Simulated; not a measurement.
# Nb2, a composed functional: a self-consistent calculation at fixed positions

Program: an electronic-structure code (development build), plane waves with its own PAW datasets. The system is an isolated atom, molecule or cluster in a periodic box.

## Input

Lengths are in Å, energies in eV and positions fractional. Keys for the starting density, mixing and convergence are left out.

```yaml
crystal:
  lattice:
    - [10.739904, 0.0, 0.0]
    - [0.0, 12.875466, 0.0]
    - [0.0, 0.0, 10.971469]
  atoms:
    - { symbol: Nb, position: [0.100589, 0.486544, 0.030843] }
    - { symbol: Nb, position: [0.180274, 0.667522, 0.24463] }
kpoints:
  mp_grid: { grid: [1, 1, 1], shift: [0.0, 0.0, 0.0] }
magnetization:
  spin_polarized: false
scf:
  occupations: { method: fermi_dirac }
  lower_state_search: "off"
hamiltonian:
  pseudopotentials: { kind: paw }
  xc:
    exchange: { pbe: { weight: 1.0, kappa: 0.938, mu: 0.2111 } }
    correlation: { pbe: { weight: 1.0, beta: 0.0678 } }
basis:
  ecutwfc: 420
```

## Result

- Free energy: -9081.1969 eV per cell, -4540.5985 eV per atom (its zero depends on the PAW datasets)
- Energy extrapolated to zero smearing: -9080.7527 eV per cell
- Valence electrons: 26
- k-points at the start of the run: 1
- Spin: not polarised

Electrons near each atom are the smooth valence density's integral over a sphere (radii in Å: Nb 1.40). The spheres may overlap, only waves up to 11 Å⁻¹ are summed, and the values aren't ionic charges.

| Atom | Electrons |
|---|---|
| Nb 1 | 10.90 |
| Nb 2 | 10.90 |

Long-wave Fourier components of the smooth valence density, as its integral over the cell times exp(-iG·r), in electrons:

| h k l | d, Å | Re | Im |
|---|---|---|---|
| 0 1 0 | 12.876 | -18.6 | 9.78 |
| 0 0 1 | 10.972 | 12.5 | -14.6 |
| 1 0 0 | 10.740 | 15.0 | -18.2 |
| 0 1 1 | 8.351 | -1.74 | 7.75 |
| 0 1 -1 | 8.351 | -21.6 | -8.65 |
| 1 1 0 | 8.247 | -3.26 | 15.7 |
| 1 -1 0 | 8.247 | -20.4 | 8.59 |
| 1 0 1 | 7.675 | -2.47 | -13.8 |
| 1 0 -1 | 7.675 | 20.9 | -0.35 |
| 1 1 1 | 6.593 | 1.34 | 1.72 |
| 1 1 -1 | 6.593 | -19.1 | 10.4 |
| 1 -1 1 | 6.593 | -6.24 | 19.7 |
| 1 -1 -1 | 6.593 | -11.0 | -5.53 |
| 0 2 0 | 6.438 | 5.35 | -7.77 |

This state isn't known to be the ground state.
